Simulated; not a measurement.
# Cu2Si2Dy2, PBE: a self-consistent calculation at fixed positions

Program: an electronic-structure code (development build), plane waves with its own PAW datasets. The cell matches entry 1542217 of the Crystallography Open Database, at 1.002 times its volume per atom.

## Input

Lengths are in Å, energies in eV and positions fractional. Keys for the starting density, mixing and convergence are left out.

```yaml
crystal:
  lattice:
    - [2.074078, 3.592407, 0.0]
    - [-2.074078, 3.592407, 0.0]
    - [0.0, 0.0, 7.419856]
  atoms:
    - { symbol: Cu, position: [0.3333, 0.3334, 0.25] }
    - { symbol: Cu, position: [0.6666, 0.6667, 0.75] }
    - { symbol: Si, position: [0.3333, 0.3334, 0.75] }
    - { symbol: Si, position: [0.6666, 0.6667, 0.25] }
    - { symbol: Dy, position: [0.0, 0.0, 0.0] }
    - { symbol: Dy, position: [0.0, 0.0, 0.5] }
kpoints:
  mp_grid: { grid: [5, 5, 3], shift: [0.0, 0.0, 0.0] }
magnetization:
  spin_polarized: false
scf:
  occupations: { method: fermi_dirac }
  lower_state_search: "off"
hamiltonian:
  pseudopotentials: { kind: paw }
  xc: pbe
basis:
  ecutwfc: 420
```

## Result

- Free energy: -35729.0563 eV per cell, -5954.8427 eV per atom (its zero depends on the PAW datasets)
- Energy extrapolated to zero smearing: -35728.2895 eV per cell
- Valence electrons: 86
- k-points at the start of the run: 18
- Spin: not polarised

Electrons near each atom are the smooth valence density's integral over a sphere (radii in Å: Cu 1.40, Si 1.40, Dy 1.40). The spheres may overlap, only waves up to 11 Å⁻¹ are summed, and the values aren't ionic charges.

| Atom | Electrons |
|---|---|
| Cu 1 | 18.79 |
| Cu 2 | 18.79 |
| Si 3 | 3.44 |
| Si 4 | 3.44 |
| Dy 5 | 17.95 |
| Dy 6 | 17.95 |

Long-wave Fourier components of the smooth valence density, as its integral over the cell times exp(-iG·r), in electrons:

| h k l | d, Å | Re | Im |
|---|---|---|---|
| 0 0 2 | 3.710 | -6.28 | 0.00 |
| 1 0 0 | 3.592 | 11.0 | -0.01 |
| 0 1 0 | 3.592 | 11.0 | 0.01 |
| 1 1 0 | 3.592 | 11.0 | 0.00 |
| 1 0 1 | 3.233 | -23.7 | -0.01 |
| 1 0 -1 | 3.233 | 23.7 | 0.01 |
| 0 1 1 | 3.233 | -23.7 | 0.01 |
| 0 1 -1 | 3.233 | 23.7 | -0.01 |
| 1 1 1 | 3.233 | 23.7 | 0.00 |
| 1 1 -1 | 3.233 | -23.7 | 0.00 |
| 0 1 2 | 2.581 | 36.6 | 0.00 |
| 0 1 -2 | 2.581 | 36.6 | 0.00 |
| 1 0 2 | 2.581 | 36.6 | 0.00 |
| 1 0 -2 | 2.581 | 36.6 | 0.00 |

This state isn't known to be the ground state.
